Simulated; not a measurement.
# S2KBi, a composed functional: a self-consistent calculation at fixed positions

Program: an electronic-structure code (development build), plane waves with its own PAW datasets. The cell is a crystal's, with a point defect. It was generated, and needn't be a real material.

## Input

Lengths are in Å, energies in eV and positions fractional. Keys for the starting density, mixing and convergence are left out.

```yaml
crystal:
  lattice:
    - [2.089789, 3.548029, -0.014497]
    - [-2.062223, 3.532114, 0.031224]
    - [-0.090731, -2.342824, 7.467231]
  atoms:
    - { symbol: S, position: [0.961185, 0.030748, 0.999006] }
    - { symbol: K, position: [0.520127, 0.477308, 0.538859] }
    - { symbol: S, position: [0.69557, 0.792732, 0.185109] }
    - { symbol: Bi, position: [0.282232, 0.303404, 0.833427] }
kpoints:
  mp_grid: { grid: [5, 5, 3], shift: [0.5, 0.0, 0.5] }
magnetization:
  spin_polarized: false
scf:
  occupations: { method: fermi_dirac }
  lower_state_search: "off"
hamiltonian:
  pseudopotentials: { kind: paw }
  xc: { exchange: b88, correlation: lda }
basis:
  ecutwfc: 420
```

## Result

- Free energy: -15945.6868 eV per cell, -3986.4217 eV per atom (its zero depends on the PAW datasets)
- Energy extrapolated to zero smearing: -15945.6754 eV per cell
- Valence electrons: 36
- k-points at the start of the run: 38
- Spin: not polarised

Electrons near each atom are the smooth valence density's integral over a sphere (radii in Å: S 1.32, K 1.40, Bi 1.40). The spheres may overlap, only waves up to 11 Å⁻¹ are summed, and the values aren't ionic charges.

| Atom | Electrons |
|---|---|
| S 1 | 5.18 |
| K 2 | 7.89 |
| S 3 | 5.14 |
| Bi 4 | 12.95 |

Long-wave Fourier components of the smooth valence density, as the integral over the cell of the density times exp(-iG·r), in electrons:

| h k l | d, Å | Re | Im |
|---|---|---|---|
| 0 0 1 | 7.471 | 6.34 | 8.43 |
| 0 0 2 | 3.736 | 1.21 | 3.03 |
| 1 0 0 | 3.539 | -5.48 | -4.40 |
| 0 1 0 | 3.536 | -4.64 | -6.98 |
| 1 1 -1 | 3.494 | -3.24 | 4.62 |
| 1 0 -1 | 3.438 | -3.19 | -1.25 |
| 1 1 0 | 3.380 | -2.22 | 4.58 |
| 0 1 -1 | 3.380 | -3.10 | 1.83 |
| 0 1 1 | 3.040 | 15.7 | -6.67 |
| 1 0 1 | 3.002 | 15.2 | -4.56 |
| 1 1 -2 | 2.986 | 15.9 | 4.46 |
| 1 0 -2 | 2.827 | -8.76 | 1.62 |
| 1 1 1 | 2.785 | -9.72 | -0.33 |
| 0 1 -2 | 2.764 | -8.24 | 1.14 |

This state isn't known to be the ground state.
